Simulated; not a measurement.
# B4COCl6, r2SCAN: a self-consistent calculation at fixed positions

Program: an electronic-structure code (development build), plane waves with its own PAW datasets. The cell matches entry 7111137 of the Crystallography Open Database, at 1.046 times its volume per atom.

## Input

Lengths are in Å, energies in eV and positions fractional. Keys for the starting density, mixing and convergence are left out.

```yaml
crystal:
  lattice:
    - [5.659595, 3.267571, 2.56704]
    - [-5.659595, 3.267571, 2.56704]
    - [0.0, -6.535142, 2.56704]
  atoms:
    - { symbol: B, position: [0.3011, 0.301, 0.3011] }
    - { symbol: B, position: [0.3183, 0.3183, 0.0671] }
    - { symbol: B, position: [0.0671, 0.3183, 0.3183] }
    - { symbol: B, position: [0.3183, 0.0671, 0.3183] }
    - { symbol: C, position: [0.5047, 0.5046, 0.5047] }
    - { symbol: O, position: [0.6484, 0.6483, 0.6484] }
    - { symbol: Cl, position: [0.11823, 0.11824, 0.79823] }
    - { symbol: Cl, position: [0.79823, 0.11823, 0.11824] }
    - { symbol: Cl, position: [0.11824, 0.79823, 0.11823] }
    - { symbol: Cl, position: [0.5373, 0.5373, 0.0806] }
    - { symbol: Cl, position: [0.0806, 0.5373, 0.5373] }
    - { symbol: Cl, position: [0.5373, 0.0806, 0.5373] }
kpoints:
  mp_grid: { grid: [3, 3, 3], shift: [0.5, 0.5, 0.5] }
magnetization:
  spin_polarized: false
scf:
  occupations: { method: methfessel_paxton, width: 0.0663 }
  lower_state_search: "off"
hamiltonian:
  pseudopotentials: { kind: paw }
  xc: r2scan
basis:
  ecutwfc: 500
```

## Result

- Free energy: -7954.4665 eV per cell, -662.8722 eV per atom (its zero depends on the PAW datasets)
- Energy extrapolated to zero smearing: -7954.4665 eV per cell
- Valence electrons: 64
- k-points at the start of the run: 10
- Spin: not polarised

Electrons near each atom are the smooth valence density's integral over a sphere (radii in Å: B 1.15, C 1.06, O 0.95, Cl 1.28). The spheres may overlap, only waves up to 11 Å⁻¹ are summed, and the values aren't ionic charges.

| Atom | Electrons |
|---|---|
| B 1 | 3.67 |
| B 2 | 3.20 |
| B 3 | 3.20 |
| B 4 | 3.20 |
| C 5 | 5.10 |
| O 6 | 6.05 |
| Cl 7 | 6.33 |
| Cl 8 | 6.33 |
| Cl 9 | 6.33 |
| Cl 10 | 6.34 |
| Cl 11 | 6.34 |
| Cl 12 | 6.34 |

Long-wave Fourier components of the smooth valence density, as its integral over the cell times exp(-iG·r), in electrons:

| h k l | d, Å | Re | Im |
|---|---|---|---|
| 0 0 1 | 6.056 | -3.05 | -5.57 |
| 1 0 0 | 6.056 | -3.05 | -5.57 |
| 0 1 0 | 6.056 | -3.05 | -5.57 |
| 1 0 -1 | 5.660 | 8.92 | 0.00 |
| 0 1 -1 | 5.660 | 8.92 | 0.01 |
| 1 -1 0 | 5.660 | 8.92 | -0.01 |
| 1 1 -1 | 4.135 | 7.13 | 4.29 |
| 1 -1 -1 | 4.135 | 7.13 | -4.29 |
| 1 -1 1 | 4.135 | 7.13 | 4.30 |
| 1 1 0 | 3.584 | 1.62 | -0.56 |
| 0 1 1 | 3.584 | 1.62 | -0.56 |
| 1 0 1 | 3.584 | 1.62 | -0.56 |
| 2 0 -1 | 3.339 | -14.3 | 1.81 |
| 1 0 -2 | 3.339 | -14.3 | -1.81 |

This state isn't known to be the ground state.
